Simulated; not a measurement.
# O6Ba2YRu, LDA +U: a self-consistent calculation at fixed positions

Program: an electronic-structure code (development build), plane waves with its own PAW datasets. The cell is strained, with displaced atoms. It was generated, and needn't be a real material.

## Input

Lengths are in Å, energies in eV and positions fractional. Keys for the starting density, mixing and convergence are left out.

```yaml
crystal:
  lattice:
    - [0.017264, 4.100692, 4.059135]
    - [4.176638, -0.032313, 4.108711]
    - [4.149298, 4.12293, -0.004974]
  atoms:
    - { symbol: O, position: [0.739329, 0.26611, 0.265372] }
    - { symbol: O, position: [0.265705, 0.724573, 0.264218] }
    - { symbol: O, position: [0.258022, 0.737572, 0.729441] }
    - { symbol: O, position: [0.732532, 0.258093, 0.733653] }
    - { symbol: O, position: [0.261661, 0.273004, 0.722219] }
    - { symbol: O, position: [0.730164, 0.73053, 0.274655] }
    - { symbol: Ba, position: [0.251802, 0.250409, 0.242266] }
    - { symbol: Ba, position: [0.753027, 0.751494, 0.749803] }
    - { symbol: "Y", position: [0.018262, 0.990045, 0.996181] }
    - { symbol: Ru, position: [0.497289, 0.493559, 0.510107] }
kpoints:
  mp_grid: { grid: [4, 4, 4], shift: [0.0, 0.5, 0.0] }
magnetization:
  spin_polarized: false
scf:
  occupations: { method: fermi_dirac }
  lower_state_search: "off"
hamiltonian:
  pseudopotentials: { kind: paw }
  xc: lda
  hubbard:
    projectors: all-electron-ortho-atomic
    sites: [{ species: Ru, l: d, u_eff: 0.51 }]
basis:
  ecutwfc: 420
```

## Result

- Free energy: -24404.4908 eV per cell, -2440.4491 eV per atom (its zero depends on the PAW datasets)
- Energy extrapolated to zero smearing: -24404.3772 eV per cell
- Valence electrons: 83
- k-points at the start of the run: 32
- Spin: not polarised

Electrons near each atom are the smooth valence density's integral over a sphere (radii in Å: O 0.95, Ba 1.40, Y 1.40, Ru 1.40). The spheres may overlap, only waves up to 11 Å⁻¹ are summed, and the values aren't ionic charges.

| Atom | Electrons |
|---|---|
| O 1 | 5.65 |
| O 2 | 5.68 |
| O 3 | 5.69 |
| O 4 | 5.68 |
| O 5 | 5.72 |
| O 6 | 5.67 |
| Ba 7 | 7.38 |
| Ba 8 | 7.38 |
| Y 9 | 9.35 |
| Ru 10 | 16.25 |

Eigenvalues of the Hubbard occupation matrices (for one spin):

- Ru 10 4d: 0.47 0.47 0.70 0.71 0.74

Long-wave Fourier components of the smooth valence density, as its integral over the cell times exp(-iG·r), in electrons:

| h k l | d, Å | Re | Im |
|---|---|---|---|
| 0 1 0 | 4.803 | -8.30 | -0.04 |
| 0 0 1 | 4.760 | -8.50 | 0.89 |
| 1 1 1 | 4.752 | -8.46 | -0.27 |
| 1 0 0 | 4.726 | -7.59 | -1.12 |
| 0 1 1 | 4.154 | 18.6 | 0.72 |
| 1 0 1 | 4.128 | 18.6 | -0.80 |
| 1 1 0 | 4.086 | 18.7 | 0.98 |
| 1 -1 0 | 2.931 | 12.3 | -0.62 |
| 1 2 1 | 2.929 | 12.4 | 1.43 |
| 1 1 2 | 2.925 | 12.4 | -1.07 |
| 0 1 -1 | 2.923 | 12.5 | 0.47 |
| 1 0 -1 | 2.897 | 12.2 | -0.31 |
| 2 1 1 | 2.885 | 12.0 | -1.58 |
| 0 2 1 | 2.512 | -3.26 | 0.39 |

This state isn't known to be the ground state.
